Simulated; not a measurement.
# Os2Sc6, a composed functional: a self-consistent calculation at fixed positions

Program: an electronic-structure code (development build), plane waves with its own PAW datasets. The cell is a known structure type with other elements put in, at an estimated volume. It was generated, and needn't be a real material.

## Input

Lengths are in Å, energies in eV and positions fractional. Keys for the starting density, mixing and convergence are left out.

```yaml
crystal:
  lattice:
    - [5.28166185, 0.0, 0.0]
    - [0.0, 5.28166185, 0.0]
    - [0.0, 0.0, 5.28166185]
  atoms:
    - { symbol: Os, position: [0.0, 0.0, 0.0] }
    - { symbol: Os, position: [0.5, 0.5, 0.5] }
    - { symbol: Sc, position: [0.25, 0.0, 0.5] }
    - { symbol: Sc, position: [0.5, 0.75, 0.0] }
    - { symbol: Sc, position: [0.75, 0.0, 0.5] }
    - { symbol: Sc, position: [0.5, 0.25, 0.0] }
    - { symbol: Sc, position: [0.0, 0.5, 0.75] }
    - { symbol: Sc, position: [0.0, 0.5, 0.25] }
kpoints:
  mp_grid: { grid: [4, 4, 4], shift: [0.5, 0.5, 0.5] }
magnetization:
  spin_polarized: false
scf:
  occupations: { method: fermi_dirac }
  lower_state_search: "off"
hamiltonian:
  pseudopotentials: { kind: paw }
  xc: { exchange: { slater: 0.21, rpbe: 0.79 }, correlation: pbe }
basis:
  ecutwfc: 420
```

## Result

- Free energy: -35389.5343 eV per cell, -4423.6918 eV per atom (its zero depends on the PAW datasets)
- Energy extrapolated to zero smearing: -35389.2751 eV per cell
- Valence electrons: 98
- k-points at the start of the run: 4
- Spin: not polarised

Electrons near each atom are the smooth valence density's integral over a sphere (radii in Å: Os 1.40, Sc 1.40). The spheres may overlap, only waves up to 11 Å⁻¹ are summed, and the values aren't ionic charges.

| Atom | Electrons |
|---|---|
| Os 1 | 14.79 |
| Os 2 | 14.79 |
| Sc 3 | 9.78 |
| Sc 4 | 9.78 |
| Sc 5 | 9.78 |
| Sc 6 | 9.78 |
| Sc 7 | 9.78 |
| Sc 8 | 9.78 |

Long-wave Fourier components of the smooth valence density, as its integral over the cell times exp(-iG·r), in electrons:

| h k l | d, Å | Re | Im |
|---|---|---|---|
| 0 1 1 | 3.735 | 7.14 | 0.00 |
| 0 1 -1 | 3.735 | 7.14 | 0.00 |
| 1 0 1 | 3.735 | 7.14 | 0.00 |
| 1 0 -1 | 3.735 | 7.14 | 0.00 |
| 1 1 0 | 3.735 | 7.14 | 0.00 |
| 1 -1 0 | 3.735 | 7.14 | 0.00 |
| 0 0 2 | 2.641 | 26.8 | 0.00 |
| 0 2 0 | 2.641 | 26.8 | 0.00 |
| 2 0 0 | 2.641 | 26.8 | 0.00 |
| 0 1 2 | 2.362 | 20.1 | 0.00 |
| 0 1 -2 | 2.362 | 20.1 | 0.00 |
| 0 2 1 | 2.362 | -20.1 | 0.00 |
| 0 2 -1 | 2.362 | -20.1 | 0.00 |
| 1 0 2 | 2.362 | -20.1 | 0.00 |

This state isn't known to be the ground state.
